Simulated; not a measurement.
# Ni3O3, B3LYP5: a self-consistent calculation at fixed positions

Program: an electronic-structure code (development build), plane waves with its own PAW datasets. The cell is a known structure type with other elements put in, at an estimated volume. It was generated, and needn't be a real material.

## Input

Lengths are in Å, energies in eV and positions fractional. Keys for the starting density, mixing and convergence are left out.

```yaml
crystal:
  lattice:
    - [3.830404, 0.0, 0.0]
    - [0.0, 3.830404, 0.0]
    - [0.0, 0.0, 3.830404]
  atoms:
    - { symbol: Ni, position: [0.5, 0.5, 0.0], spin: 2.0 }
    - { symbol: Ni, position: [0.0, 0.5, 0.5], spin: 2.0 }
    - { symbol: Ni, position: [0.5, 0.0, 0.5], spin: 2.0 }
    - { symbol: O, position: [0.5, 0.0, 0.0], spin: 0.0 }
    - { symbol: O, position: [0.0, 0.5, 0.0], spin: 0.0 }
    - { symbol: O, position: [0.0, 0.0, 0.5], spin: 0.0 }
kpoints:
  mp_grid: { grid: [5, 5, 5], shift: [0, 0, 0] }
magnetization:
  spin_polarized: true
scf:
  occupations: { method: fermi_dirac }
hamiltonian:
  pseudopotentials: { kind: paw }
  xc: b3lyp5
basis:
  ecutwfc: 420
```

## Result

- Free energy: -19230.1113 eV per cell, -3205.0185 eV per atom (its zero depends on the PAW datasets)
- Energy extrapolated to zero smearing: -19230.1096 eV per cell
- Valence electrons: 72
- k-points at the start of the run: 10
- Spin: collinear, with every site's spin moment under 0.01 μB

Electrons near each atom are the smooth valence density's integral over a sphere (radii in Å: Ni 1.38, O 0.95). The spheres may overlap, only waves up to 11 Å⁻¹ are summed, and the values aren't ionic charges.

| Atom | Electrons |
|---|---|
| Ni 1 | 18.29 |
| Ni 2 | 18.29 |
| Ni 3 | 18.29 |
| O 4 | 5.77 |
| O 5 | 5.77 |
| O 6 | 5.77 |

Long-wave Fourier components of the smooth valence density, as its integral over the cell times exp(-iG·r), in electrons:

| h k l | d, Å | Re | Im |
|---|---|---|---|
| 0 0 1 | 3.830 | -9.71 | 0.00 |
| 0 1 0 | 3.830 | -9.71 | 0.00 |
| 1 0 0 | 3.830 | -9.71 | 0.00 |
| 0 1 1 | 2.708 | -16.8 | 0.00 |
| 0 1 -1 | 2.708 | -16.8 | 0.00 |
| 1 0 1 | 2.708 | -16.8 | 0.00 |
| 1 0 -1 | 2.708 | -16.8 | 0.00 |
| 1 1 0 | 2.708 | -16.8 | 0.00 |
| 1 -1 0 | 2.708 | -16.8 | 0.00 |
| 1 1 1 | 2.212 | 23.7 | 0.00 |
| 1 1 -1 | 2.212 | 23.7 | 0.00 |
| 1 -1 1 | 2.212 | 23.7 | 0.00 |
| 1 -1 -1 | 2.212 | 23.7 | 0.00 |
| 0 0 2 | 1.915 | 38.9 | 0.00 |

This state isn't known to be the ground state.
